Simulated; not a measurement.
# Cs2Li4Br6, PBE: a self-consistent calculation at fixed positions

Program: an electronic-structure code (development build), plane waves with its own PAW datasets. The cell is a known structure type with other elements put in, then strained and with its atoms displaced. It was generated, and needn't be a real material.

## Input

Lengths are in Å, energies in eV and positions fractional. Keys for the starting density, mixing and convergence are left out.

```yaml
crystal:
  lattice:
    - [5.045663, 6.200429, 0.066781]
    - [4.828651, -6.026942, 0.047685]
    - [-0.067409, -0.00899, -5.785802]
  atoms:
    - { symbol: Cs, position: [0.671629, 0.332155, 0.734817] }
    - { symbol: Cs, position: [0.32203, 0.678192, 0.250027] }
    - { symbol: Li, position: [0.848094, 0.855702, 0.026002] }
    - { symbol: Li, position: [0.14513, 0.151828, 0.496038] }
    - { symbol: Li, position: [0.159438, 0.154586, 0.0069] }
    - { symbol: Li, position: [0.850904, 0.840385, 0.50248] }
    - { symbol: Br, position: [0.11781, 0.898525, 0.757185] }
    - { symbol: Br, position: [0.890059, 0.132238, 0.227119] }
    - { symbol: Br, position: [0.590328, 0.848553, 0.736282] }
    - { symbol: Br, position: [0.382884, 0.146254, 0.245377] }
    - { symbol: Br, position: [0.842091, 0.578909, 0.251165] }
    - { symbol: Br, position: [0.162585, 0.407692, 0.767799] }
kpoints:
  mp_grid: { grid: [3, 3, 3], shift: [0.5, 0.0, 0.0] }
magnetization:
  spin_polarized: false
scf:
  occupations: { method: fermi_dirac }
  lower_state_search: "off"
hamiltonian:
  pseudopotentials: { kind: paw }
  xc: pbe
basis:
  ecutwfc: 420
```

## Result

- Free energy: -28878.5613 eV per cell, -2406.5468 eV per atom (its zero depends on the PAW datasets)
- Energy extrapolated to zero smearing: -28878.5613 eV per cell
- Valence electrons: 72
- k-points at the start of the run: 14
- Spin: not polarised

Electrons near each atom are the smooth valence density's integral over a sphere (radii in Å: Cs 1.40, Li 1.40, Br 1.40). The spheres may overlap, only waves up to 11 Å⁻¹ are summed, and the values aren't ionic charges.

| Atom | Electrons |
|---|---|
| Cs 1 | 6.68 |
| Cs 2 | 6.69 |
| Li 3 | 2.82 |
| Li 4 | 2.93 |
| Li 5 | 3.20 |
| Li 6 | 2.78 |
| Br 7 | 6.16 |
| Br 8 | 6.15 |
| Br 9 | 6.11 |
| Br 10 | 6.16 |
| Br 11 | 6.12 |
| Br 12 | 6.13 |

Long-wave Fourier components of the smooth valence density, as its integral over the cell times exp(-iG·r), in electrons:

| h k l | d, Å | Re | Im |
|---|---|---|---|
| 1 0 0 | 7.813 | 5.57 | -1.38 |
| 0 1 0 | 7.549 | 5.08 | -1.04 |
| 1 -1 0 | 6.111 | 3.59 | -0.25 |
| 0 0 1 | 5.785 | 0.70 | -0.52 |
| 1 1 0 | 4.934 | -0.63 | -2.63 |
| 1 0 -1 | 4.694 | 2.04 | 0.08 |
| 0 1 -1 | 4.628 | 0.16 | -1.07 |
| 1 0 1 | 4.605 | 0.57 | -2.31 |
| 0 1 1 | 4.556 | 0.73 | -0.76 |
| 1 -1 -1 | 4.206 | 1.67 | 0.45 |
| 1 -1 1 | 4.196 | -0.91 | 1.47 |
| 2 0 0 | 3.907 | -8.29 | 0.20 |
| 2 -1 0 | 3.813 | 10.8 | -0.92 |
| 1 1 -1 | 3.797 | 1.43 | 0.03 |

This state isn't known to be the ground state.
